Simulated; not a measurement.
# Ni2Sb2, r2SCANh: a self-consistent calculation at fixed positions

Program: an electronic-structure code (development build), plane waves with its own PAW datasets. The cell is strained, with displaced atoms. It was generated, and needn't be a real material.

## Input

Lengths are in Å, energies in eV and positions fractional. Keys for the starting density, mixing and convergence are left out.

```yaml
crystal:
  lattice:
    - [3.955798, -0.066733, -0.044924]
    - [-2.035691, 3.472573, -0.127014]
    - [-0.058608, -0.225175, 5.271573]
  atoms:
    - { symbol: Ni, position: [0.988784, 0.995395, 0.977716] }
    - { symbol: Ni, position: [0.037726, 0.003398, 0.485882] }
    - { symbol: Sb, position: [0.335676, 0.660262, 0.229256] }
    - { symbol: Sb, position: [0.678985, 0.333752, 0.743406] }
kpoints:
  mp_grid: { grid: [4, 4, 2], shift: [0, 0, 0] }
magnetization:
  spin_polarized: false
scf:
  occupations: { method: fermi_dirac }
hamiltonian:
  pseudopotentials: { kind: paw }
  xc: r2scanh
basis:
  ecutwfc: 500
```

## Result

The hybrid ran on the mesh above. Its free energy and density were then corrected to a 5×5×4 mesh, by adding the change that an r2SCAN run showed between the two meshes.

- Free energy: -24687.1348 eV per cell, -6171.7837 eV per atom (its zero depends on the PAW datasets)
- Valence electrons: 66
- k-points at the start of the run: 20
- Spin: not polarised

Electrons near each atom are the smooth valence density's integral over a sphere (radii in Å: Ni 1.38, Sb 1.40). The spheres may overlap, only waves up to 11 Å⁻¹ are summed, and the values aren't ionic charges.

| Atom | Electrons |
|---|---|
| Ni 1 | 17.90 |
| Ni 2 | 17.80 |
| Sb 3 | 13.17 |
| Sb 4 | 13.19 |

Long-wave Fourier components of the smooth valence density, as its integral over the cell times exp(-iG·r), in electrons:

| h k l | d, Å | Re | Im |
|---|---|---|---|
| 0 0 1 | 5.256 | 0.99 | 0.93 |
| 1 -1 0 | 3.478 | 18.8 | -1.86 |
| 0 1 0 | 3.428 | 18.8 | -0.08 |
| 1 0 0 | 3.374 | 19.2 | -1.96 |
| 0 1 -1 | 2.992 | -15.4 | 1.03 |
| 1 -1 1 | 2.931 | 14.4 | 4.50 |
| 1 0 -1 | 2.925 | 15.5 | 1.46 |
| 1 -1 -1 | 2.871 | -14.3 | 4.98 |
| 0 1 1 | 2.764 | 13.4 | 2.76 |
| 1 0 1 | 2.760 | -14.9 | 4.13 |
| 0 0 2 | 2.628 | 9.35 | 3.10 |
| 0 1 -2 | 2.179 | 27.5 | -5.89 |
| 1 0 -2 | 2.140 | 27.8 | -8.31 |
| 1 -1 2 | 2.119 | 28.7 | 3.82 |

This state isn't known to be the ground state.
